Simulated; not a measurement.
# Y, PBE: a self-consistent calculation at fixed positions

Program: an electronic-structure code (development build), plane waves with its own PAW datasets. The system is an isolated atom, molecule or cluster in a periodic box.

## Input

Lengths are in Å, energies in eV and positions fractional. Keys for the starting density, mixing and convergence are left out.

```yaml
crystal:
  lattice:
    - [9.434091, 0.0, 0.0]
    - [0.0, 10.241123, 0.0]
    - [0.0, 0.0, 11.794544]
  atoms:
    - { symbol: "Y", position: [0.028412, 0.191101, 0.028761] }
kpoints:
  mp_grid: { grid: [1, 1, 1], shift: [0.0, 0.0, 0.0] }
magnetization:
  spin_polarized: false
scf:
  occupations: { method: cold, width: 0.0432 }
  lower_state_search: "off"
hamiltonian:
  pseudopotentials: { kind: paw }
  xc: pbe
basis:
  ecutwfc: 420
```

## Result

- Free energy: -3844.1506 eV per cell, -3844.1506 eV per atom (its zero depends on the PAW datasets)
- Energy extrapolated to zero smearing: -3844.1375 eV per cell
- Valence electrons: 11
- k-points at the start of the run: 1
- Spin: not polarised

Electrons near each atom are the smooth valence density's integral over a sphere (radii in Å: Y 1.40). The spheres may overlap, only waves up to 11 Å⁻¹ are summed, and the values aren't ionic charges.

| Atom | Electrons |
|---|---|
| Y 1 | 8.68 |

Long-wave Fourier components of the smooth valence density, as its integral over the cell times exp(-iG·r), in electrons:

| h k l | d, Å | Re | Im |
|---|---|---|---|
| 0 0 1 | 11.794 | 10.1 | -1.84 |
| 0 1 0 | 10.241 | 3.62 | -9.32 |
| 1 0 0 | 9.434 | 9.68 | -1.75 |
| 0 1 1 | 7.733 | 1.76 | -9.20 |
| 0 1 -1 | 7.733 | 4.90 | -7.98 |
| 1 0 1 | 7.367 | 8.64 | -3.24 |
| 1 0 -1 | 7.367 | 9.23 | 0.02 |
| 1 1 0 | 6.939 | 1.72 | -8.88 |
| 1 -1 0 | 6.939 | 4.72 | 7.72 |
| 1 1 1 | 5.981 | 0.09 | -8.54 |
| 1 1 -1 | 5.981 | 3.10 | -7.96 |
| 1 -1 1 | 5.981 | 5.69 | 6.37 |
| 1 -1 -1 | 5.981 | 3.07 | 7.97 |
| 0 0 2 | 5.897 | 7.95 | -3.00 |

A later search on this cell and these settings reached a state 33 meV per atom lower, so the state above isn't the ground state.
